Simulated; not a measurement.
# S4CdK2, a composed functional: a self-consistent calculation at fixed positions

Program: an electronic-structure code (development build), plane waves with its own PAW datasets. The cell is a known structure type with other elements put in, then strained and with its atoms displaced. It was generated, and needn't be a real material.

## Input

Lengths are in Å, energies in eV and positions fractional. Keys for the starting density, mixing and convergence are left out.

```yaml
crystal:
  lattice:
    - [-0.121666, 6.111875, -0.043345]
    - [6.133613, -0.121666, 0.061342]
    - [2.949086, 3.035303, -5.587946]
  atoms:
    - { symbol: S, position: [0.382422, 0.390869, 0.740537] }
    - { symbol: S, position: [0.62296, 0.109843, 0.26748] }
    - { symbol: S, position: [0.865716, 0.861443, 0.768771] }
    - { symbol: S, position: [0.112256, 0.633912, 0.253212] }
    - { symbol: Cd, position: [0.50002, 0.504201, 0.992055] }
    - { symbol: K, position: [0.753903, 0.257639, 0.490875] }
    - { symbol: K, position: [0.005157, 0.993199, 0.994929] }
kpoints:
  mp_grid: { grid: [4, 4, 3], shift: [0.0, 0.5, 0.5] }
magnetization:
  spin_polarized: false
scf:
  occupations: { method: fermi_dirac }
  lower_state_search: "off"
hamiltonian:
  pseudopotentials: { kind: paw }
  xc: { exchange: { slater: 0.67, rpw86: 0.33 }, correlation: lyp }
basis:
  ecutwfc: 420
```

## Result

- Free energy: -14641.2353 eV per cell, -2091.6050 eV per atom (its zero depends on the PAW datasets)
- Energy extrapolated to zero smearing: -14640.9543 eV per cell
- Valence electrons: 62
- k-points at the start of the run: 24
- Spin: not polarised

Electrons near each atom are the smooth valence density's integral over a sphere (radii in Å: S 1.32, Cd 1.40, K 1.40). The spheres may overlap, only waves up to 11 Å⁻¹ are summed, and the values aren't ionic charges.

| Atom | Electrons |
|---|---|
| S 1 | 5.09 |
| S 2 | 5.04 |
| S 3 | 5.11 |
| S 4 | 5.07 |
| Cd 5 | 18.71 |
| K 6 | 8.15 |
| K 7 | 8.15 |

Long-wave Fourier components of the smooth valence density, as its integral over the cell times exp(-iG·r), in electrons:

| h k l | d, Å | Re | Im |
|---|---|---|---|
| 0 0 1 | 5.596 | 17.1 | 0.68 |
| 0 1 0 | 5.421 | -10.6 | -5.25 |
| 1 0 1 | 5.392 | -9.07 | -8.31 |
| 0 1 1 | 5.332 | -9.99 | 7.01 |
| 1 0 0 | 5.331 | -10.0 | 7.47 |
| 1 -1 0 | 4.415 | 16.2 | -0.33 |
| 1 1 1 | 4.243 | 16.0 | 1.00 |
| 1 -1 1 | 3.507 | 26.4 | 14.3 |
| 1 -1 -1 | 3.426 | 26.6 | -13.8 |
| 1 1 0 | 3.388 | 25.1 | 11.7 |
| 1 1 2 | 3.374 | 24.6 | -10.8 |
| 0 1 -1 | 3.215 | -7.86 | 7.64 |
| 1 0 2 | 3.203 | -10.0 | 4.12 |
| 1 0 -1 | 3.164 | -8.36 | -4.31 |

This state isn't known to be the ground state.
